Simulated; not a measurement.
# Cu2Bi4S8K2, r2SCAN: a self-consistent calculation at fixed positions

Program: an electronic-structure code (development build), plane waves with its own PAW datasets. The cell is strained, with displaced atoms. It was generated, and needn't be a real material.

## Input

Lengths are in Å, energies in eV and positions fractional. Keys for the starting density, mixing and convergence are left out.

```yaml
crystal:
  lattice:
    - [3.983482, 0.017281, 0.014288]
    - [1.962198, -6.964565, 0.032839]
    - [-0.05059, 0.053215, -14.640316]
  atoms:
    - { symbol: Cu, position: [0.135742, 0.708455, 0.521987] }
    - { symbol: Cu, position: [0.854164, 0.304434, 0.014769] }
    - { symbol: Bi, position: [0.383983, 0.229046, 0.821494] }
    - { symbol: Bi, position: [0.600772, 0.762907, 0.326172] }
    - { symbol: S, position: [0.228894, 0.48685, 0.369314] }
    - { symbol: S, position: [0.72908, 0.524984, 0.86949] }
    - { symbol: S, position: [0.268737, 0.464434, 0.638573] }
    - { symbol: S, position: [0.745661, 0.537111, 0.139779] }
    - { symbol: Bi, position: [0.650805, 0.695448, 0.704631] }
    - { symbol: Bi, position: [0.335057, 0.314157, 0.208021] }
    - { symbol: S, position: [0.025771, 0.970297, 0.771895] }
    - { symbol: S, position: [0.996632, 0.029635, 0.279432] }
    - { symbol: K, position: [0.112693, 0.781209, 0.99187] }
    - { symbol: K, position: [0.888878, 0.214423, 0.494773] }
    - { symbol: S, position: [0.45029, 0.131627, 0.999191] }
    - { symbol: S, position: [0.559983, 0.856129, 0.502637] }
kpoints:
  mp_grid: { grid: [5, 3, 2], shift: [0.0, 0.5, 0.0] }
magnetization:
  spin_polarized: false
scf:
  occupations: { method: fermi_dirac }
  lower_state_search: "off"
hamiltonian:
  pseudopotentials: { kind: paw }
  xc: r2scan
basis:
  ecutwfc: 500
```

## Result

- Free energy: -73248.2974 eV per cell, -4578.0186 eV per atom (its zero depends on the PAW datasets)
- Energy extrapolated to zero smearing: -73248.2951 eV per cell
- Valence electrons: 164
- k-points at the start of the run: 16
- Spin: not polarised

Electrons near each atom are the smooth valence density's integral over a sphere (radii in Å: Cu 1.40, Bi 1.40, S 1.32, K 1.40). The spheres may overlap, only waves up to 11 Å⁻¹ are summed, and the values aren't ionic charges.

| Atom | Electrons |
|---|---|
| Cu 1 | 18.64 |
| Cu 2 | 18.51 |
| Bi 3 | 12.58 |
| Bi 4 | 12.61 |
| S 5 | 5.31 |
| S 6 | 5.28 |
| S 7 | 5.32 |
| S 8 | 5.31 |
| Bi 9 | 12.61 |
| Bi 10 | 12.61 |
| S 11 | 5.28 |
| S 12 | 5.26 |
| K 13 | 7.83 |
| K 14 | 7.82 |
| S 15 | 5.36 |
| S 16 | 5.43 |

Long-wave Fourier components of the smooth valence density, as its integral over the cell times exp(-iG·r), in electrons:

| h k l | d, Å | Re | Im |
|---|---|---|---|
| 0 0 1 | 14.640 | -0.87 | 1.24 |
| 0 0 2 | 7.320 | 10.8 | 3.78 |
| 0 1 0 | 6.973 | -17.5 | 1.52 |
| 0 1 -1 | 6.313 | 4.43 | -42.6 |
| 0 1 1 | 6.277 | -7.06 | -39.9 |
| 0 1 -2 | 5.067 | -2.96 | -10.5 |
| 0 1 2 | 5.030 | -0.43 | 12.0 |
| 0 0 3 | 4.880 | 1.95 | 2.23 |
| 0 1 -3 | 4.012 | 0.54 | 8.49 |
| 0 1 3 | 3.984 | -2.71 | 6.35 |
| 1 0 0 | 3.839 | 3.76 | -0.86 |
| 1 1 0 | 3.821 | 1.24 | -1.80 |
| 1 0 -1 | 3.718 | -0.19 | 14.5 |
| 1 0 1 | 3.709 | -1.20 | 13.2 |

This state isn't known to be the ground state.
